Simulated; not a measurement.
# In4O6, r2SCAN: a self-consistent calculation at fixed positions

Program: an electronic-structure code (development build), plane waves with its own PAW datasets. The cell is strained, with displaced atoms. It was generated, and needn't be a real material.

## Input

Lengths are in Å, energies in eV and positions fractional. Keys for the starting density, mixing and convergence are left out.

```yaml
crystal:
  lattice:
    - [2.617655, 4.756012, -0.049972]
    - [-2.902771, 4.920625, -0.039573]
    - [0.085873, -3.271117, 4.659334]
  atoms:
    - { symbol: In, position: [0.317878, 0.411269, 0.035378] }
    - { symbol: In, position: [0.179576, 0.110017, 0.440246] }
    - { symbol: In, position: [0.614539, 0.644813, 0.971591] }
    - { symbol: In, position: [0.907473, 0.869081, 0.577611] }
    - { symbol: O, position: [0.546275, 0.957237, 0.738706] }
    - { symbol: O, position: [0.232123, 0.578666, 0.717777] }
    - { symbol: O, position: [0.953259, 0.253164, 0.744697] }
    - { symbol: O, position: [0.395047, 0.036047, 0.215549] }
    - { symbol: O, position: [0.738606, 0.474142, 0.25264] }
    - { symbol: O, position: [0.098499, 0.685433, 0.230414] }
kpoints:
  mp_grid: { grid: [4, 4, 4], shift: [0.0, 0.0, 0.5] }
magnetization:
  spin_polarized: false
scf:
  occupations: { method: gaussian, width: 0.0592 }
  lower_state_search: "off"
hamiltonian:
  pseudopotentials: { kind: paw }
  xc: r2scan
basis:
  ecutwfc: 500
```

## Result

- Free energy: -25854.9062 eV per cell, -2585.4906 eV per atom (its zero depends on the PAW datasets)
- Energy extrapolated to zero smearing: -25854.9062 eV per cell
- Valence electrons: 88
- k-points at the start of the run: 32
- Spin: not polarised

Electrons near each atom are the smooth valence density's integral over a sphere (radii in Å: In 1.40, O 0.95). The spheres may overlap, only waves up to 11 Å⁻¹ are summed, and the values aren't ionic charges.

| Atom | Electrons |
|---|---|
| In 1 | 12.55 |
| In 2 | 11.90 |
| In 3 | 12.02 |
| In 4 | 11.94 |
| O 5 | 5.70 |
| O 6 | 5.91 |
| O 7 | 5.77 |
| O 8 | 5.79 |
| O 9 | 5.77 |
| O 10 | 5.99 |

Long-wave Fourier components of the smooth valence density, as its integral over the cell times exp(-iG·r), in electrons:

| h k l | d, Å | Re | Im |
|---|---|---|---|
| 0 0 1 | 4.629 | 1.51 | 0.59 |
| 0 1 0 | 4.626 | -1.98 | 4.97 |
| 1 1 -1 | 4.590 | 4.22 | -2.71 |
| 1 0 0 | 4.409 | 1.20 | -9.11 |
| 0 1 -1 | 4.023 | -20.2 | -1.92 |
| 1 1 0 | 3.930 | -6.76 | -2.18 |
| 1 0 -1 | 3.900 | -13.8 | -1.69 |
| 1 2 -1 | 2.856 | 18.2 | -0.68 |
| 1 1 -2 | 2.845 | -16.3 | 1.29 |
| 0 1 1 | 2.828 | -20.8 | 4.45 |
| 1 0 1 | 2.769 | -21.6 | 2.56 |
| 1 -1 0 | 2.757 | 11.6 | 0.60 |
| 2 1 -1 | 2.712 | 10.4 | -1.69 |
| 1 2 -2 | 2.446 | 20.0 | -3.16 |

This state isn't known to be the ground state.
